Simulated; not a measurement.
# Mn4Se4, a composed functional: a self-consistent calculation at fixed positions

Program: an electronic-structure code (development build), plane waves with its own PAW datasets. The cell matches entry 9008872 of the Crystallography Open Database, at 0.967 times its volume per atom.

## Input

Lengths are in Å, energies in eV and positions fractional. Keys for the starting density, mixing and convergence are left out.

```yaml
crystal:
  lattice:
    - [4.07410389, 0.0, 0.0]
    - [-4.07410389, 7.0565457, 0.0]
    - [0.0, 0.0, 6.64514032]
  atoms:
    - { symbol: Mn, position: [0.33333, 0.333335, 0.0], spin: 4.5 }
    - { symbol: Mn, position: [0.33333, 0.833335, 0.0], spin: 4.5 }
    - { symbol: Mn, position: [0.66666, 0.166665, 0.5], spin: 4.5 }
    - { symbol: Mn, position: [0.66666, 0.666665, 0.5], spin: 4.5 }
    - { symbol: Se, position: [0.33333, 0.333335, 0.385] }
    - { symbol: Se, position: [0.33333, 0.833335, 0.385] }
    - { symbol: Se, position: [0.66666, 0.166665, 0.885] }
    - { symbol: Se, position: [0.66666, 0.666665, 0.885] }
kpoints:
  mp_grid: { grid: [5, 3, 3], shift: [0.0, 0.5, 0.5] }
magnetization:
  spin_polarized: true
scf:
  occupations: { method: fermi_dirac, width: 0.0528 }
hamiltonian:
  pseudopotentials: { kind: paw }
  xc:
    exchange: { pbe: { weight: 1.0, kappa: 0.988, mu: 0.2522 } }
    correlation: { lyp: 1.0 }
basis:
  ecutwfc: 420
```

## Result

- Free energy: -37608.5080 eV per cell, -4701.0635 eV per atom (its zero depends on the PAW datasets)
- Energy extrapolated to zero smearing: -37608.5080 eV per cell
- Valence electrons: 124
- k-points at the start of the run: 23 (the crystal's symmetry wasn't imposed)
- Spin: collinear
- Total spin moment of the cell: about 0.0 μB

Electrons near each atom are the smooth valence density's integral over a sphere (radii in Å: Mn 1.40, Se 1.40). The spheres may overlap, only waves up to 11 Å⁻¹ are summed, and the values aren't ionic charges. The spin moments are the program's own, from other spheres that don't overlap.

| Atom | Electrons | Spin moment, μB |
|---|---|---|
| Mn 1 | 14.17 | -3.93 |
| Mn 2 | 14.17 | 3.93 |
| Mn 3 | 14.17 | 3.93 |
| Mn 4 | 14.17 | -3.93 |
| Se 5 | 15.25 | 0.00 |
| Se 6 | 15.25 | 0.00 |
| Se 7 | 15.25 | 0.00 |
| Se 8 | 15.25 | 0.00 |

Long-wave Fourier components of the smooth valence density, as its integral over the cell times exp(-iG·r), in electrons:

| h k l | d, Å | Re | Im |
|---|---|---|---|
| 1 0 0 | 3.528 | -46.6 | 0.00 |
| 1 -2 0 | 3.528 | -46.6 | 0.00 |
| 0 2 0 | 3.528 | -46.6 | 0.00 |
| 0 0 2 | 3.323 | 49.6 | 46.3 |
| 1 0 1 | 3.116 | -25.7 | -7.51 |
| 1 0 -1 | 3.116 | 25.7 | -7.51 |
| 1 -2 1 | 3.116 | 25.7 | 7.51 |
| 1 -2 -1 | 3.116 | -25.7 | 7.51 |
| 0 2 1 | 3.116 | 25.7 | 7.54 |
| 0 2 -1 | 3.116 | -25.7 | 7.54 |
| 1 0 2 | 2.419 | -20.3 | -18.4 |
| 1 0 -2 | 2.419 | -20.3 | 18.4 |
| 1 -2 2 | 2.419 | -20.3 | -18.4 |
| 1 -2 -2 | 2.419 | -20.3 | 18.4 |

This state isn't known to be the ground state.
